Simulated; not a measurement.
# Zr2Ag4, a composed functional: a self-consistent calculation at fixed positions

Program: an electronic-structure code (development build), plane waves with its own PAW datasets. The cell is a known structure type with other elements put in, then strained and with its atoms displaced. It was generated, and needn't be a real material.

## Input

Lengths are in Å, energies in eV and positions fractional. Keys for the starting density, mixing and convergence are left out.

```yaml
crystal:
  lattice:
    - [0.091671, 3.934629, 3.999014]
    - [3.948817, 0.090587, 4.000099]
    - [4.00118, 3.988077, 0.038224]
  atoms:
    - { symbol: Zr, position: [0.007369, 0.983415, 0.029661] }
    - { symbol: Zr, position: [0.251375, 0.304752, 0.24663] }
    - { symbol: Ag, position: [0.544988, 0.608177, 0.741946] }
    - { symbol: Ag, position: [0.068926, 0.631016, 0.645159] }
    - { symbol: Ag, position: [0.574726, 0.612797, 0.151223] }
    - { symbol: Ag, position: [0.611405, 0.120641, 0.563606] }
kpoints:
  mp_grid: { grid: [2, 2, 2], shift: [0, 0, 0] }
magnetization:
  spin_polarized: false
scf:
  occupations: { method: fermi_dirac, width: 0.0277 }
hamiltonian:
  pseudopotentials: { kind: paw }
  xc: { exchange: pbesol, correlation: pbesol, exx: { coeff: 0.288 } }
basis:
  ecutwfc: 420
```

## Result

The hybrid ran on the mesh above. Its free energy and density were then corrected to a 4×4×4 mesh, by adding the change that a PBEsol run showed between the two meshes.

- Free energy: -38484.9399 eV per cell, -6414.1567 eV per atom (its zero depends on the PAW datasets)
- Valence electrons: 100
- k-points at the start of the run: 8
- Spin: not polarised

Electrons near each atom are the smooth valence density's integral over a sphere (radii in Å: Zr 1.40, Ag 1.40). The spheres may overlap, only waves up to 11 Å⁻¹ are summed, and the values aren't ionic charges.

| Atom | Electrons |
|---|---|
| Zr 1 | 9.77 |
| Zr 2 | 9.84 |
| Ag 3 | 18.37 |
| Ag 4 | 18.22 |
| Ag 5 | 18.37 |
| Ag 6 | 18.31 |

Long-wave Fourier components of the smooth valence density, as its integral over the cell times exp(-iG·r), in electrons:

| h k l | d, Å | Re | Im |
|---|---|---|---|
| 1 1 1 | 4.636 | 2.00 | -25.1 |
| 0 0 1 | 4.578 | -7.32 | 11.5 |
| 0 1 0 | 4.495 | -18.0 | 13.9 |
| 1 0 0 | 4.494 | -18.5 | 6.24 |
| 1 1 0 | 3.980 | 8.42 | 6.23 |
| 0 1 1 | 3.927 | -15.5 | 3.54 |
| 1 0 1 | 3.914 | -2.39 | -0.38 |
| 1 1 2 | 2.824 | 10.0 | 15.1 |
| 1 2 1 | 2.809 | 10.3 | -3.87 |
| 2 1 1 | 2.804 | 9.07 | -0.57 |
| 1 0 -1 | 2.782 | 4.55 | -2.71 |
| 0 1 -1 | 2.778 | 6.88 | 10.9 |
| 1 -1 0 | 2.723 | 9.35 | 3.10 |
| 2 2 1 | 2.414 | 21.5 | -9.81 |

This state isn't known to be the ground state.
